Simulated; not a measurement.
# Pd2S4Cr2Ag2Li4Pb2, a composed functional: a self-consistent calculation at fixed positions

Program: an electronic-structure code (development build), plane waves with its own PAW datasets. The cell is a stack of two films. It was generated, and needn't be a real material.

## Input

Lengths are in Å, energies in eV and positions fractional. Keys for the starting density, mixing and convergence are left out.

```yaml
crystal:
  lattice:
    - [4.089775, 0.071837, -0.039508]
    - [-1.982674, 3.456107, 0.028646]
    - [-0.196925, 0.051179, 20.801583]
  atoms:
    - { symbol: Pd, position: [0.562904, 0.58635, 0.040537] }
    - { symbol: Pd, position: [0.185134, 0.909139, 0.273107] }
    - { symbol: S, position: [0.52618, 0.566805, 0.19061] }
    - { symbol: S, position: [0.15798, 0.89879, 0.426204] }
    - { symbol: Cr, position: [0.173908, 0.952313, 0.155125] }
    - { symbol: Cr, position: [0.867964, 0.243792, 0.387398] }
    - { symbol: S, position: [0.870582, 0.241634, 0.112639] }
    - { symbol: S, position: [0.537477, 0.574363, 0.346793] }
    - { symbol: Ag, position: [0.469336, 0.699423, 0.697639] }
    - { symbol: Ag, position: [0.822578, 0.398574, 0.963942] }
    - { symbol: Li, position: [0.827202, 0.404882, 0.565462] }
    - { symbol: Li, position: [0.150944, 0.07937, 0.829325] }
    - { symbol: Pb, position: [0.480901, 0.715339, 0.496769] }
    - { symbol: Pb, position: [0.790492, 0.383515, 0.76911] }
    - { symbol: Li, position: [0.152478, 0.059572, 0.629585] }
    - { symbol: Li, position: [0.48479, 0.739979, 0.900051] }
kpoints:
  mp_grid: { grid: [5, 5, 1], shift: [0.0, 0.0, 0.0] }
magnetization:
  spin_polarized: false
scf:
  occupations: { method: fermi_dirac }
  lower_state_search: "off"
hamiltonian:
  pseudopotentials: { kind: paw }
  xc: { exchange: { slater: 0.79, rpw86: 0.21 }, correlation: pbe }
basis:
  ecutwfc: 420
```

## Result

- Free energy: -62703.3557 eV per cell, -3918.9597 eV per atom (its zero depends on the PAW datasets)
- Energy extrapolated to zero smearing: -62703.1146 eV per cell
- Valence electrons: 166
- k-points at the start of the run: 13
- Spin: not polarised

Electrons near each atom are the smooth valence density's integral over a sphere (radii in Å: Pd 1.40, S 1.32, Cr 1.40, Ag 1.40, Li 1.40, Pb 1.40). The spheres may overlap, only waves up to 11 Å⁻¹ are summed, and the values aren't ionic charges.

| Atom | Electrons |
|---|---|
| Pd 1 | 17.22 |
| Pd 2 | 17.04 |
| S 3 | 5.25 |
| S 4 | 5.55 |
| Cr 5 | 13.56 |
| Cr 6 | 13.41 |
| S 7 | 5.27 |
| S 8 | 5.27 |
| Ag 9 | 18.10 |
| Ag 10 | 18.15 |
| Li 11 | 2.69 |
| Li 12 | 2.77 |
| Pb 13 | 12.23 |
| Pb 14 | 12.15 |
| Li 15 | 2.62 |
| Li 16 | 2.62 |

Long-wave Fourier components of the smooth valence density, as its integral over the cell times exp(-iG·r), in electrons:

| h k l | d, Å | Re | Im |
|---|---|---|---|
| 0 0 1 | 20.799 | 9.12 | -16.3 |
| 0 0 2 | 10.399 | -2.76 | -1.64 |
| 0 0 3 | 6.933 | 19.3 | -22.9 |
| 0 0 4 | 5.200 | 21.9 | 16.7 |
| 0 0 5 | 4.160 | -2.14 | 12.9 |
| 1 0 0 | 3.583 | -10.4 | 8.14 |
| 1 0 -1 | 3.539 | 20.8 | 28.9 |
| 1 0 1 | 3.523 | -15.9 | -2.04 |
| 0 1 0 | 3.490 | -15.0 | 14.6 |
| 1 -1 0 | 3.474 | -6.14 | -2.75 |
| 0 0 6 | 3.466 | 6.78 | -0.55 |
| 0 1 1 | 3.445 | -14.6 | -31.3 |
| 0 1 -1 | 3.439 | -17.4 | 15.0 |
| 1 -1 -1 | 3.437 | 24.2 | -11.9 |

This state isn't known to be the ground state.
